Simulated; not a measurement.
# BAs, LDA: a self-consistent calculation at fixed positions

Program: an electronic-structure code (development build), plane waves with its own PAW datasets. The cell is a known structure type with other elements put in, at an estimated volume. It was generated, and needn't be a real material.

## Input

Lengths are in Å, energies in eV and positions fractional. Keys for the starting density, mixing and convergence are left out.

```yaml
crystal:
  lattice:
    - [0.0, 2.485303, 2.485303]
    - [2.485303, 0.0, 2.485303]
    - [2.485303, 2.485303, 0.0]
  atoms:
    - { symbol: B, position: [0.5, 0.5, 0.5] }
    - { symbol: As, position: [0.0, 0.0, 0.0] }
kpoints:
  mp_grid: { grid: [6, 6, 6], shift: [0.0, 0.0, 0.0] }
magnetization:
  spin_polarized: false
scf:
  occupations: { method: methfessel_paxton, width: 0.1078 }
  lower_state_search: "off"
hamiltonian:
  pseudopotentials: { kind: paw }
  xc: lda
basis:
  ecutwfc: 420
```

## Result

- Free energy: -4921.0674 eV per cell, -2460.5337 eV per atom (its zero depends on the PAW datasets)
- Energy extrapolated to zero smearing: -4921.0667 eV per cell
- Valence electrons: 18
- k-points at the start of the run: 16
- Spin: not polarised

Electrons near each atom are the smooth valence density's integral over a sphere (radii in Å: B 1.15, As 1.40). The spheres may overlap, only waves up to 11 Å⁻¹ are summed, and the values aren't ionic charges.

| Atom | Electrons |
|---|---|
| B 1 | 2.34 |
| As 2 | 13.89 |

Long-wave Fourier components of the smooth valence density, as its integral over the cell times exp(-iG·r), in electrons:

| h k l | d, Å | Re | Im |
|---|---|---|---|
| 0 0 1 | 2.870 | 8.53 | 0.00 |
| 0 1 0 | 2.870 | 8.53 | 0.00 |
| 1 0 0 | 2.870 | 8.53 | 0.00 |
| 1 1 1 | 2.870 | 8.53 | 0.00 |
| 0 1 1 | 2.485 | 9.54 | 0.00 |
| 1 0 1 | 2.485 | 9.54 | 0.00 |
| 1 1 0 | 2.485 | 9.54 | 0.00 |
| 0 1 -1 | 1.757 | 6.39 | 0.00 |
| 1 0 -1 | 1.757 | 6.39 | 0.00 |
| 1 1 2 | 1.757 | 6.39 | 0.00 |
| 1 2 1 | 1.757 | 6.39 | 0.00 |
| 1 -1 0 | 1.757 | 6.39 | 0.00 |
| 2 1 1 | 1.757 | 6.39 | 0.00 |
| 0 1 2 | 1.499 | 5.08 | 0.00 |

This state isn't known to be the ground state.
